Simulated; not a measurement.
# CoCr, PBE with spin-orbit coupling: a self-consistent calculation at fixed positions

Program: an electronic-structure code (development build), plane waves with its own PAW datasets. The cell is a known structure type with other elements put in, at an estimated volume. It was generated, and needn't be a real material.

## Input

Lengths are in Å, energies in eV and positions fractional. Keys for the starting density, mixing and convergence are left out.

```yaml
crystal:
  lattice:
    - [3.69466834, 1.84733417, 1.84733417]
    - [1.84733417, 3.69466834, 1.84733417]
    - [1.84733417, 1.84733417, 3.69466834]
  atoms:
    - { symbol: Co, position: [0.0, 0.0, 0.0], spin: 2.39, spin_axis: [0.74015, -0.41895, -0.52599] }
    - { symbol: Cr, position: [0.5, 0.5, 0.5], spin: 2.39, spin_axis: [0.04619, 0.0212, 0.99871] }
kpoints:
  mp_grid: { grid: [8, 8, 8], shift: [0.0, 0.0, 0.0] }
magnetization:
  noncollinear: true
  spin_orbit: true
scf:
  occupations: { method: fermi_dirac }
hamiltonian:
  pseudopotentials: { kind: paw_fr }
  xc: pbe
basis:
  ecutwfc: 420
```

## Result

The moments were held by a constraint that the input above leaves out: spin_locking {"lock_directions": true}.

- Free energy: -8503.7317 eV per cell, -4251.8659 eV per atom (its zero depends on the PAW datasets)
- Energy extrapolated to zero smearing: -8503.6764 eV per cell
- Valence electrons: 31
- k-points at the start of the run: 260
- Spin: spinor wavefunctions
- Total spin moment of the cell: about (0.7, -0.4, -0.4) μB

Electrons near each atom are the smooth valence density's integral over a sphere (radii in Å: Co 1.39, Cr 1.40). The spheres may overlap, only waves up to 11 Å⁻¹ are summed, and the values aren't ionic charges. The spin moments are the program's own, under a smooth weight round each atom that overlaps its neighbours', so an atom can show some of a neighbour's spin and they needn't add up to the total.

| Atom | Electrons | Spin moment (x, y, z), μB |
|---|---|---|
| Co 1 | 16.72 | 0.68, -0.38, -0.48 |
| Cr 2 | 13.60 | 0.00, 0.00, 0.04 |

Long-wave Fourier components of the smooth valence density, as its integral over the cell times exp(-iG·r), in electrons:

| h k l | d, Å | Re | Im |
|---|---|---|---|
| 1 1 1 | 4.266 | 3.19 | 0.00 |
| 0 0 1 | 2.228 | 3.11 | 0.00 |
| 0 1 0 | 2.228 | 3.11 | 0.00 |
| 1 0 0 | 2.228 | 3.11 | 0.00 |
| 0 1 1 | 2.133 | 17.0 | 0.00 |
| 1 0 1 | 2.133 | 17.0 | 0.00 |
| 1 1 0 | 2.133 | 17.0 | 0.00 |
| 2 2 2 | 2.133 | 17.1 | 0.00 |
| 1 1 2 | 1.847 | 14.8 | 0.00 |
| 1 2 1 | 1.847 | 14.8 | 0.00 |
| 2 1 1 | 1.847 | 14.8 | 0.00 |
| 1 2 2 | 1.695 | 2.75 | 0.00 |
| 2 1 2 | 1.695 | 2.75 | 0.00 |
| 2 2 1 | 1.695 | 2.75 | 0.00 |
